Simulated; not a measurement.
# Hg4S3Se, PBEsol: a self-consistent calculation at fixed positions

Program: an electronic-structure code (development build), plane waves with its own PAW datasets. The cell is a crystal's, with a point defect. It was generated, and needn't be a real material.

## Input

Lengths are in Å, energies in eV and positions fractional. Keys for the starting density, mixing and convergence are left out.

```yaml
crystal:
  lattice:
    - [-3.018654, 2.997108, 5.914324]
    - [2.975579, -2.992625, 5.890545]
    - [2.977982, 2.975732, -0.009648]
  atoms:
    - { symbol: Hg, position: [0.99732, 0.970455, 0.06103] }
    - { symbol: Hg, position: [0.002919, 0.513185, 0.498971] }
    - { symbol: Hg, position: [0.498895, 0.989048, 0.490132] }
    - { symbol: Hg, position: [0.489359, 0.504503, 0.998909] }
    - { symbol: S, position: [0.132153, 0.119034, 0.448639] }
    - { symbol: S, position: [0.127085, 0.636875, 0.013919] }
    - { symbol: S, position: [0.630133, 0.129807, 0.020503] }
    - { symbol: Se, position: [0.622723, 0.633869, 0.500462] }
kpoints:
  mp_grid: { grid: [3, 3, 4], shift: [0.0, 0.0, 0.5] }
magnetization:
  spin_polarized: false
scf:
  occupations: { method: cold, width: 0.0455 }
  lower_state_search: "off"
hamiltonian:
  pseudopotentials: { kind: paw }
  xc: pbesol
total_charge: -1
basis:
  ecutwfc: 420
```

## Result

- Free energy: -62742.4155 eV per cell, -7842.8019 eV per atom (its zero depends on the PAW datasets)
- Energy extrapolated to zero smearing: -62742.4155 eV per cell
- Valence electrons: 115
- k-points at the start of the run: 18
- Spin: not polarised

Electrons near each atom are the smooth valence density's integral over a sphere (radii in Å: Hg 1.40, S 1.32, Se 1.40). The spheres may overlap, only waves up to 11 Å⁻¹ are summed, and the values aren't ionic charges.

| Atom | Electrons |
|---|---|
| Hg 1 | 18.81 |
| Hg 2 | 18.66 |
| Hg 3 | 18.72 |
| Hg 4 | 18.72 |
| S 5 | 5.37 |
| S 6 | 5.49 |
| S 7 | 5.31 |
| Se 8 | 15.22 |

Long-wave Fourier components of the smooth valence density, as its integral over the cell times exp(-iG·r), in electrons:

| h k l | d, Å | Re | Im |
|---|---|---|---|
| 1 0 0 | 6.902 | -6.97 | 5.15 |
| 0 1 0 | 6.865 | -6.12 | 14.1 |
| 1 1 0 | 5.902 | -0.15 | -4.87 |
| 1 -1 0 | 4.237 | 8.71 | -0.82 |
| 0 0 1 | 4.210 | -9.94 | -8.79 |
| 1 0 -1 | 3.599 | 6.10 | -1.10 |
| 0 1 -1 | 3.592 | 4.37 | 0.96 |
| 1 0 1 | 3.589 | 4.82 | -11.6 |
| 0 1 1 | 3.586 | 4.71 | -13.0 |
| 2 1 0 | 3.577 | 5.96 | 10.4 |
| 1 2 0 | 3.561 | 5.68 | 5.93 |
| 2 0 0 | 3.451 | 55.0 | -19.5 |
| 1 1 -1 | 3.435 | 54.1 | 27.9 |
| 0 2 0 | 3.433 | 52.1 | -17.4 |

This state isn't known to be the ground state.
